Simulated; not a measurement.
# Sc6As2Fe, r2SCAN: a self-consistent calculation at fixed positions

Program: an electronic-structure code (development build), plane waves with its own PAW datasets. The cell is a known structure type with other elements put in, then strained and with its atoms displaced. It was generated, and needn't be a real material.

## Input

Lengths are in Å, energies in eV and positions fractional. Keys for the starting density, mixing and convergence are left out.

```yaml
crystal:
  lattice:
    - [3.603594, 6.436675, 0.031914]
    - [-3.754232, 6.523646, -0.004915]
    - [0.019111, 0.008089, 3.904371]
  atoms:
    - { symbol: Sc, position: [0.256383, 0.761108, 0.045788] }
    - { symbol: Sc, position: [0.773022, 0.019296, 0.952283] }
    - { symbol: Sc, position: [0.974332, 0.2564, 0.993581] }
    - { symbol: As, position: [0.336803, 0.341042, 0.981339] }
    - { symbol: As, position: [0.64807, 0.677283, 0.988653] }
    - { symbol: Sc, position: [0.61299, 0.386736, 0.512293] }
    - { symbol: Sc, position: [0.390368, 0.006724, 0.543616] }
    - { symbol: Sc, position: [0.004605, 0.613001, 0.44243] }
    - { symbol: Fe, position: [0.997328, 0.002757, 0.45192] }
kpoints:
  mp_grid: { grid: [3, 3, 5], shift: [0.0, 0.5, 0.5] }
magnetization:
  spin_polarized: false
scf:
  occupations: { method: methfessel_paxton, width: 0.0516 }
  lower_state_search: "off"
hamiltonian:
  pseudopotentials: { kind: paw }
  xc: r2scan
basis:
  ecutwfc: 500
```

## Result

- Free energy: -27064.1345 eV per cell, -3007.1261 eV per atom (its zero depends on the PAW datasets)
- Energy extrapolated to zero smearing: -27064.1340 eV per cell
- Valence electrons: 112
- k-points at the start of the run: 23
- Spin: not polarised

Electrons near each atom are the smooth valence density's integral over a sphere (radii in Å: Sc 1.40, As 1.40, Fe 1.40). The spheres may overlap, only waves up to 11 Å⁻¹ are summed, and the values aren't ionic charges.

| Atom | Electrons |
|---|---|
| Sc 1 | 9.67 |
| Sc 2 | 9.71 |
| Sc 3 | 9.63 |
| As 4 | 14.19 |
| As 5 | 14.22 |
| Sc 6 | 9.49 |
| Sc 7 | 9.39 |
| Sc 8 | 9.38 |
| Fe 9 | 15.93 |

Long-wave Fourier components of the smooth valence density, as its integral over the cell times exp(-iG·r), in electrons:

| h k l | d, Å | Re | Im |
|---|---|---|---|
| 1 1 0 | 6.479 | 10.8 | -0.50 |
| 0 1 0 | 6.463 | 6.38 | -1.10 |
| 1 0 0 | 6.334 | 5.05 | 0.87 |
| 0 0 1 | 3.904 | 10.9 | -1.39 |
| 1 2 0 | 3.763 | 21.8 | -4.61 |
| 2 1 0 | 3.687 | 20.5 | 6.70 |
| 1 -1 0 | 3.678 | 16.6 | 0.45 |
| 0 1 -1 | 3.352 | -16.9 | -0.11 |
| 1 1 1 | 3.350 | -8.57 | -6.60 |
| 1 0 1 | 3.340 | -15.1 | -8.19 |
| 1 1 -1 | 3.338 | -9.42 | 3.57 |
| 0 1 1 | 3.332 | -7.30 | 0.75 |
| 1 0 -1 | 3.308 | -9.66 | 8.60 |
| 2 2 0 | 3.239 | 2.53 | 0.41 |

This state isn't known to be the ground state.
